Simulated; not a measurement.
# O3CrSr2, a composed functional: a self-consistent calculation at fixed positions

Program: an electronic-structure code (development build), plane waves with its own PAW datasets. The cell is a known structure type with other elements put in, then strained and with its atoms displaced. It was generated, and needn't be a real material.

## Input

Lengths are in Å, energies in eV and positions fractional. Keys for the starting density, mixing and convergence are left out.

```yaml
crystal:
  lattice:
    - [0.038001, 3.514604, -0.00211]
    - [3.950431, 0.042791, -0.003054]
    - [1.999138, 1.782526, -6.437714]
  atoms:
    - { symbol: O, position: [0.985694, 0.476863, 0.007198] }
    - { symbol: Cr, position: [0.932617, 0.995968, 0.002278] }
    - { symbol: O, position: [0.149687, 0.187169, 0.660621] }
    - { symbol: O, position: [0.839194, 0.843482, 0.275657] }
    - { symbol: Sr, position: [0.386481, 0.323108, 0.316502] }
    - { symbol: Sr, position: [0.630596, 0.689944, 0.708511] }
kpoints:
  mp_grid: { grid: [5, 5, 3], shift: [0.0, 0.0, 0.0] }
magnetization:
  spin_polarized: false
scf:
  occupations: { method: fermi_dirac }
  lower_state_search: "off"
hamiltonian:
  pseudopotentials: { kind: paw }
  xc: { exchange: r2scan, correlation: pbesol }
basis:
  ecutwfc: 500
```

## Result

- Free energy: -12225.4445 eV per cell, -2037.5741 eV per atom (its zero depends on the PAW datasets)
- Energy extrapolated to zero smearing: -12225.3637 eV per cell
- Valence electrons: 52
- k-points at the start of the run: 38
- Spin: not polarised

Electrons near each atom are the smooth valence density's integral over a sphere (radii in Å: O 0.95, Cr 1.40, Sr 1.40). The spheres may overlap, only waves up to 11 Å⁻¹ are summed, and the values aren't ionic charges.

| Atom | Electrons |
|---|---|
| O 1 | 5.74 |
| Cr 2 | 14.04 |
| O 3 | 5.71 |
| O 4 | 5.77 |
| Sr 5 | 8.22 |
| Sr 6 | 8.12 |

Long-wave Fourier components of the smooth valence density, as its integral over the cell times exp(-iG·r), in electrons:

| h k l | d, Å | Re | Im |
|---|---|---|---|
| 0 0 1 | 6.435 | 9.02 | -0.79 |
| 0 1 1 | 3.777 | 3.77 | 1.43 |
| 0 1 0 | 3.774 | 5.62 | -0.81 |
| 1 0 1 | 3.391 | 15.0 | 6.13 |
| 1 0 0 | 3.389 | 11.7 | 5.09 |
| 0 0 2 | 3.218 | 0.12 | -2.31 |
| 0 1 2 | 2.908 | 4.44 | -4.36 |
| 0 1 -1 | 2.904 | 5.29 | 2.48 |
| 1 0 2 | 2.720 | 12.7 | -1.90 |
| 1 0 -1 | 2.717 | 11.1 | 5.79 |
| 1 1 1 | 2.654 | 19.7 | 2.55 |
| 1 -1 0 | 2.598 | 18.9 | 4.44 |
| 1 1 2 | 2.455 | -0.60 | 2.56 |
| 1 1 0 | 2.452 | -2.71 | 3.03 |

This state isn't known to be the ground state.
